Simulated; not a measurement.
# Cu2O2, a composed functional: a self-consistent calculation at fixed positions

Program: an electronic-structure code (development build), plane waves with its own PAW datasets. The cell is a known structure type with other elements put in, then strained and with its atoms displaced. It was generated, and needn't be a real material.

## Input

Lengths are in Å, energies in eV and positions fractional. Keys for the starting density, mixing and convergence are left out.

```yaml
crystal:
  lattice:
    - [3.004624, -0.046563, -0.013941]
    - [-1.542637, 2.653922, 0.031392]
    - [0.00234, -1.704111, 5.141073]
  atoms:
    - { symbol: Cu, position: [0.507432, 0.004886, 0.509333], spin: 1.0 }
    - { symbol: O, position: [0.091287, 0.210427, 0.324088], spin: 0.0 }
    - { symbol: O, position: [0.88958, 0.777972, 0.684515], spin: 0.0 }
    - { symbol: Cu, position: [0.007421, 0.001978, 0.999814], spin: 1.0 }
kpoints:
  mp_grid: { grid: [7, 7, 4], shift: [0, 0, 0] }
magnetization:
  spin_polarized: true
scf:
  occupations: { method: fermi_dirac }
hamiltonian:
  pseudopotentials: { kind: paw }
  xc: { preset: r2scan0, exx: 0.385 }
basis:
  ecutwfc: 500
```

## Result

- Free energy: -14388.2621 eV per cell, -3597.0655 eV per atom (its zero depends on the PAW datasets)
- Energy extrapolated to zero smearing: -14388.2613 eV per cell
- Valence electrons: 50
- k-points at the start of the run: 99
- Spin: collinear
- Total spin moment of the cell: about 2.0 μB

Electrons near each atom are the smooth valence density's integral over a sphere (radii in Å: Cu 1.40, O 0.95). The spheres may overlap, only waves up to 11 Å⁻¹ are summed, and the values aren't ionic charges. The spin moments are the program's own, from other spheres that don't overlap.

| Atom | Electrons | Spin moment, μB |
|---|---|---|
| Cu 1 | 19.35 | 0.98 |
| O 2 | 5.90 | 0.23 |
| O 3 | 5.96 | 0.22 |
| Cu 4 | 20.11 | 0.52 |

Long-wave Fourier components of the smooth valence density, as its integral over the cell times exp(-iG·r), in electrons:

| h k l | d, Å | Re | Im |
|---|---|---|---|
| 0 0 1 | 5.157 | -4.66 | 1.13 |
| 1 -1 0 | 2.613 | 6.20 | -0.10 |
| 0 1 -1 | 2.584 | 6.53 | -0.15 |
| 0 0 2 | 2.578 | 21.5 | -1.25 |
| 1 0 0 | 2.540 | 6.47 | 0.39 |
| 0 1 0 | 2.504 | 28.0 | -0.50 |
| 1 -1 1 | 2.488 | 28.5 | -1.41 |
| 1 0 -1 | 2.442 | 27.5 | -0.34 |
| 1 -1 -1 | 2.200 | 18.1 | -0.24 |
| 0 1 -2 | 2.156 | 18.1 | 0.32 |
| 1 0 1 | 2.144 | 18.0 | -1.99 |
| 0 1 1 | 2.022 | -5.91 | 0.84 |
| 1 -1 2 | 1.993 | -5.81 | 1.33 |
| 1 0 -2 | 1.977 | -5.79 | -2.02 |

This state isn't known to be the ground state.
